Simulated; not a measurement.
# Ti2Pb2Se6, PBE: a self-consistent calculation at fixed positions

Program: an electronic-structure code (development build), plane waves with its own PAW datasets. The cell is a known structure type with other elements put in, then strained and with its atoms displaced. It was generated, and needn't be a real material.

## Input

Lengths are in Å, energies in eV and positions fractional. Keys for the starting density, mixing and convergence are left out.

```yaml
crystal:
  lattice:
    - [3.955156, 0.046308, -0.064605]
    - [1.905904, -6.3725, 0.10894]
    - [0.14934, 0.210947, -9.20607]
  atoms:
    - { symbol: Ti, position: [0.763514, 0.4973, 0.746042] }
    - { symbol: Ti, position: [0.252892, 0.50719, 0.247448] }
    - { symbol: Pb, position: [0.995599, 0.990373, 0.004327] }
    - { symbol: Pb, position: [0.991838, 0.003242, 0.498806] }
    - { symbol: Se, position: [0.353283, 0.290826, 0.94286] }
    - { symbol: Se, position: [0.653265, 0.715879, 0.447772] }
    - { symbol: Se, position: [0.659678, 0.71727, 0.058084] }
    - { symbol: Se, position: [0.356083, 0.292433, 0.55563] }
    - { symbol: Se, position: [0.079375, 0.832487, 0.748062] }
    - { symbol: Se, position: [0.906162, 0.169208, 0.254048] }
kpoints:
  mp_grid: { grid: [5, 3, 2], shift: [0.0, 0.5, 0.0] }
magnetization:
  spin_polarized: true
  magnetic_field: 20.87
scf:
  occupations: { method: fermi_dirac }
hamiltonian:
  pseudopotentials: { kind: paw }
  xc: pbe
basis:
  ecutwfc: 420
```

## Result

- Free energy: -61628.2464 eV per cell, -6162.8246 eV per atom (its zero depends on the PAW datasets)
- Energy extrapolated to zero smearing: -61628.1376 eV per cell
- Valence electrons: 148
- k-points at the start of the run: 16
- Spin: collinear
- Total spin moment of the cell: about 1.4 μB

Electrons near each atom are the smooth valence density's integral over a sphere (radii in Å: Ti 1.40, Pb 1.40, Se 1.40). The spheres may overlap, only waves up to 11 Å⁻¹ are summed, and the values aren't ionic charges. The spin moments are the program's own, from other spheres that don't overlap.

| Atom | Electrons | Spin moment, μB |
|---|---|---|
| Ti 1 | 10.39 | 0.71 |
| Ti 2 | 10.38 | 0.84 |
| Pb 3 | 12.24 | -0.01 |
| Pb 4 | 12.24 | -0.01 |
| Se 5 | 14.93 | -0.07 |
| Se 6 | 15.00 | -0.06 |
| Se 7 | 15.02 | -0.05 |
| Se 8 | 15.00 | -0.06 |
| Se 9 | 15.12 | -0.04 |
| Se 10 | 15.14 | -0.03 |

Long-wave Fourier components of the smooth valence density, as its integral over the cell times exp(-iG·r), in electrons:

| h k l | d, Å | Re | Im |
|---|---|---|---|
| 0 0 1 | 9.196 | -0.91 | -0.21 |
| 0 1 0 | 6.390 | 3.51 | 1.02 |
| 0 1 -1 | 5.360 | 5.19 | 1.70 |
| 0 1 1 | 5.141 | -4.94 | 0.12 |
| 0 0 2 | 4.598 | 16.2 | -1.37 |
| 0 1 -2 | 3.813 | 12.3 | 0.03 |
| 1 0 0 | 3.800 | 11.0 | 2.65 |
| 1 1 0 | 3.753 | 7.20 | 3.90 |
| 0 1 2 | 3.656 | 15.2 | 1.21 |
| 1 0 1 | 3.567 | 9.92 | -0.07 |
| 1 1 1 | 3.496 | -8.96 | -0.02 |
| 1 0 -1 | 3.459 | -9.35 | -1.11 |
| 1 1 -1 | 3.454 | 7.12 | 2.30 |
| 0 2 0 | 3.195 | -21.2 | 2.41 |

This state isn't known to be the ground state.
